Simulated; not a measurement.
# Pr2Te4, r2SCAN: a self-consistent calculation at fixed positions

Program: an electronic-structure code (development build), plane waves with its own PAW datasets. The cell is a known structure type with other elements put in, at an estimated volume. It was generated, and needn't be a real material.

## Input

Lengths are in Å, energies in eV and positions fractional. Keys for the starting density, mixing and convergence are left out.

```yaml
crystal:
  lattice:
    - [4.0383777, 0.0, 0.0]
    - [-4.0383777, 6.99467617, 0.0]
    - [0.0, 0.0, 6.99707259]
  atoms:
    - { symbol: Pr, position: [0.0, 0.0, 0.0] }
    - { symbol: Pr, position: [0.0, 0.5, 0.0] }
    - { symbol: Te, position: [0.3333, 0.33335, 0.25] }
    - { symbol: Te, position: [0.3333, 0.83335, 0.25] }
    - { symbol: Te, position: [0.6667, 0.16665, 0.75] }
    - { symbol: Te, position: [0.6667, 0.66665, 0.75] }
kpoints:
  mp_grid: { grid: [5, 3, 3], shift: [0.0, 0.5, 0.5] }
magnetization:
  spin_polarized: true
scf:
  occupations: { method: gaussian, width: 0.0222 }
hamiltonian:
  pseudopotentials: { kind: paw }
  xc: r2scan
basis:
  ecutwfc: 500
```

## Result

- Free energy: -41882.3357 eV per cell, -6980.3893 eV per atom (its zero depends on the PAW datasets)
- Energy extrapolated to zero smearing: -41882.3357 eV per cell
- Valence electrons: 90
- k-points at the start of the run: 23 (the crystal's symmetry wasn't imposed)
- Spin: collinear
- Total spin moment of the cell: about 0.0 μB

Electrons near each atom are the smooth valence density's integral over a sphere (radii in Å: Pr 1.40, Te 1.40). The spheres may overlap, only waves up to 11 Å⁻¹ are summed, and the values aren't ionic charges. The spin moments are the program's own, from other spheres that don't overlap.

| Atom | Electrons | Spin moment, μB |
|---|---|---|
| Pr 1 | 10.60 | -1.73 |
| Pr 2 | 10.60 | 1.73 |
| Te 3 | 14.26 | -0.05 |
| Te 4 | 14.26 | 0.05 |
| Te 5 | 14.26 | 0.05 |
| Te 6 | 14.26 | -0.05 |

Long-wave Fourier components of the smooth valence density, as the integral over the cell of the density times exp(-iG·r), in electrons:

| h k l | d, Å | Re | Im |
|---|---|---|---|
| 0 0 1 | 6.997 | 21.6 | 0.00 |
| 0 0 2 | 3.498 | -29.0 | 0.00 |
| 0 2 0 | 3.497 | -7.78 | 0.00 |
| 1 0 0 | 3.497 | -7.77 | 0.00 |
| 1 -2 0 | 3.497 | -7.79 | 0.00 |
| 0 2 1 | 3.128 | 45.5 | 0.00 |
| 0 2 -1 | 3.128 | -22.1 | 0.00 |
| 1 0 1 | 3.128 | -22.1 | 0.00 |
| 1 0 -1 | 3.128 | 45.5 | 0.00 |
| 1 -2 1 | 3.128 | 45.5 | 0.00 |
| 1 -2 -1 | 3.128 | -22.1 | 0.00 |
| 0 2 2 | 2.473 | 24.0 | 0.00 |
| 0 2 -2 | 2.473 | 23.3 | 0.00 |
| 1 0 2 | 2.473 | 23.3 | 0.00 |

This state isn't known to be the ground state. An open f shell has many self-consistent states, and a run often ends in a higher one.
